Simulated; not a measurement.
# Rh3N3In3, r2SCAN: a self-consistent calculation at fixed positions

Program: an electronic-structure code (development build), plane waves with its own PAW datasets. The cell is a known structure type with other elements put in, then strained and with its atoms displaced. It was generated, and needn't be a real material.

## Input

Lengths are in Å, energies in eV and positions fractional. Keys for the starting density, mixing and convergence are left out.

```yaml
crystal:
  lattice:
    - [3.272531, 5.677526, 0.012321]
    - [-3.291273, 5.688347, 0.000241]
    - [0.006679, 0.00401, 3.636125]
  atoms:
    - { symbol: Rh, position: [0.582373, 0.406325, 0.483726] }
    - { symbol: Rh, position: [0.392134, 0.014471, 0.497171] }
    - { symbol: Rh, position: [0.983804, 0.596728, 0.507395] }
    - { symbol: "N", position: [0.999154, 0.001335, 0.503568] }
    - { symbol: "N", position: [0.338739, 0.331777, 0.001167] }
    - { symbol: "N", position: [0.666222, 0.665635, 0.997896] }
    - { symbol: In, position: [0.263276, 0.745297, 0.99455] }
    - { symbol: In, position: [0.7572, 0.005109, 0.996309] }
    - { symbol: In, position: [0.997705, 0.253911, 0.014358] }
kpoints:
  mp_grid: { grid: [3, 3, 5], shift: [0.0, 0.0, 0.5] }
magnetization:
  spin_polarized: false
scf:
  occupations: { method: fermi_dirac }
  lower_state_search: "off"
hamiltonian:
  pseudopotentials: { kind: paw }
  xc: r2scan
basis:
  ecutwfc: 500
```

## Result

- Free energy: -37226.3867 eV per cell, -4136.2652 eV per atom (its zero depends on the PAW datasets)
- Energy extrapolated to zero smearing: -37226.2542 eV per cell
- Valence electrons: 105
- k-points at the start of the run: 23
- Spin: not polarised

Electrons near each atom are the smooth valence density's integral over a sphere (radii in Å: Rh 1.40, N 1.02, In 1.40). The spheres may overlap, only waves up to 11 Å⁻¹ are summed, and the values aren't ionic charges.

| Atom | Electrons |
|---|---|
| Rh 1 | 15.99 |
| Rh 2 | 15.95 |
| Rh 3 | 15.94 |
| N 4 | 4.64 |
| N 5 | 4.43 |
| N 6 | 4.43 |
| In 7 | 11.47 |
| In 8 | 11.49 |
| In 9 | 11.50 |

Long-wave Fourier components of the smooth valence density, as its integral over the cell times exp(-iG·r), in electrons:

| h k l | d, Å | Re | Im |
|---|---|---|---|
| 0 1 0 | 5.692 | 0.50 | -1.53 |
| 1 1 0 | 5.683 | 1.14 | -0.58 |
| 1 0 0 | 5.676 | 0.58 | -0.18 |
| 0 0 1 | 3.636 | -7.01 | -1.09 |
| 1 2 0 | 3.286 | -10.4 | -6.47 |
| 1 -1 0 | 3.282 | -9.34 | -8.78 |
| 2 1 0 | 3.277 | -15.9 | 5.19 |
| 1 0 1 | 3.068 | 7.92 | 1.54 |
| 0 1 -1 | 3.067 | 9.50 | 0.00 |
| 1 1 1 | 3.066 | 8.14 | -1.44 |
| 0 1 1 | 3.061 | 5.59 | 1.15 |
| 1 1 -1 | 3.060 | 10.3 | 0.68 |
| 1 0 -1 | 3.056 | 7.04 | -0.47 |
| 0 2 0 | 2.846 | 10.4 | -2.65 |

This state isn't known to be the ground state.
